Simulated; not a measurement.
# WSr2O6Co, PBE: a self-consistent calculation at fixed positions

Program: an electronic-structure code (development build), plane waves with its own PAW datasets. The cell is a slab in vacuum. It was generated, and needn't be a real material.

## Input

Lengths are in Å, energies in eV and positions fractional. Keys for the starting density, mixing and convergence are left out.

```yaml
crystal:
  lattice:
    - [5.541174, 0.0, 0.0]
    - [2.685493, 4.837409, 0.0]
    - [0.0, 0.0, 15.212464]
  atoms:
    - { symbol: W, position: [0.136504, 0.122433, 0.115146], spin: 1.0 }
    - { symbol: Sr, position: [0.434725, 0.471427, 0.180275] }
    - { symbol: Sr, position: [0.793757, 0.789087, 0.040762] }
    - { symbol: O, position: [0.968245, 0.455371, 0.188378] }
    - { symbol: O, position: [0.436533, 0.992266, 0.182632] }
    - { symbol: O, position: [0.285955, 0.793974, 0.033327] }
    - { symbol: O, position: [0.81404, 0.288114, 0.041621] }
    - { symbol: O, position: [0.296586, 0.29185, 0.032621] }
    - { symbol: O, position: [0.967942, 0.978772, 0.191578] }
    - { symbol: Co, position: [0.778093, 0.809911, 0.26787], spin: -3.0 }
kpoints:
  mp_grid: { grid: [4, 4, 1], shift: [0.0, 0.5, 0.0] }
magnetization:
  spin_polarized: true
scf:
  occupations: { method: fermi_dirac }
hamiltonian:
  pseudopotentials: { kind: paw }
  xc: pbe
basis:
  ecutwfc: 420
```

## Result

- Free energy: -26006.1822 eV per cell, -2600.6182 eV per atom (its zero depends on the PAW datasets)
- Energy extrapolated to zero smearing: -26006.0719 eV per cell
- Valence electrons: 87
- k-points at the start of the run: 8
- Spin: collinear
- Total spin moment of the cell: about -2.3 μB

Electrons near each atom are the smooth valence density's integral over a sphere (radii in Å: W 1.40, Sr 1.40, O 0.95, Co 1.39). The spheres may overlap, only waves up to 11 Å⁻¹ are summed, and the values aren't ionic charges. The spin moments are the program's own, from other spheres that don't overlap.

| Atom | Electrons | Spin moment, μB |
|---|---|---|
| W 1 | 13.62 | -0.01 |
| Sr 2 | 8.02 | 0.00 |
| Sr 3 | 7.97 | 0.00 |
| O 4 | 5.69 | -0.07 |
| O 5 | 5.82 | -0.04 |
| O 6 | 5.57 | 0.04 |
| O 7 | 5.63 | 0.04 |
| O 8 | 5.56 | 0.11 |
| O 9 | 5.73 | -0.07 |
| Co 10 | 16.14 | -2.05 |

Long-wave Fourier components of the smooth valence density, as its integral over the cell times exp(-iG·r), in electrons:

| h k l | d, Å | Re | Im |
|---|---|---|---|
| 0 0 1 | 15.213 | 46.1 | -57.1 |
| 0 0 2 | 7.606 | -8.60 | -39.4 |
| 0 0 3 | 5.071 | -5.24 | -1.78 |
| 1 0 0 | 4.845 | 9.98 | 4.98 |
| 0 1 0 | 4.837 | 12.1 | 6.01 |
| 1 1 0 | 4.772 | -13.3 | -1.46 |
| 1 0 1 | 4.616 | 12.6 | -15.0 |
| 1 0 -1 | 4.616 | -2.86 | -0.57 |
| 0 1 1 | 4.610 | 12.1 | -15.7 |
| 0 1 -1 | 4.610 | -3.18 | 3.03 |
| 1 1 1 | 4.553 | 1.83 | 4.47 |
| 1 1 -1 | 4.553 | -1.39 | -19.8 |
| 1 0 2 | 4.086 | -12.4 | -18.2 |
| 1 0 -2 | 4.086 | 9.00 | -7.70 |

This state isn't known to be the ground state.
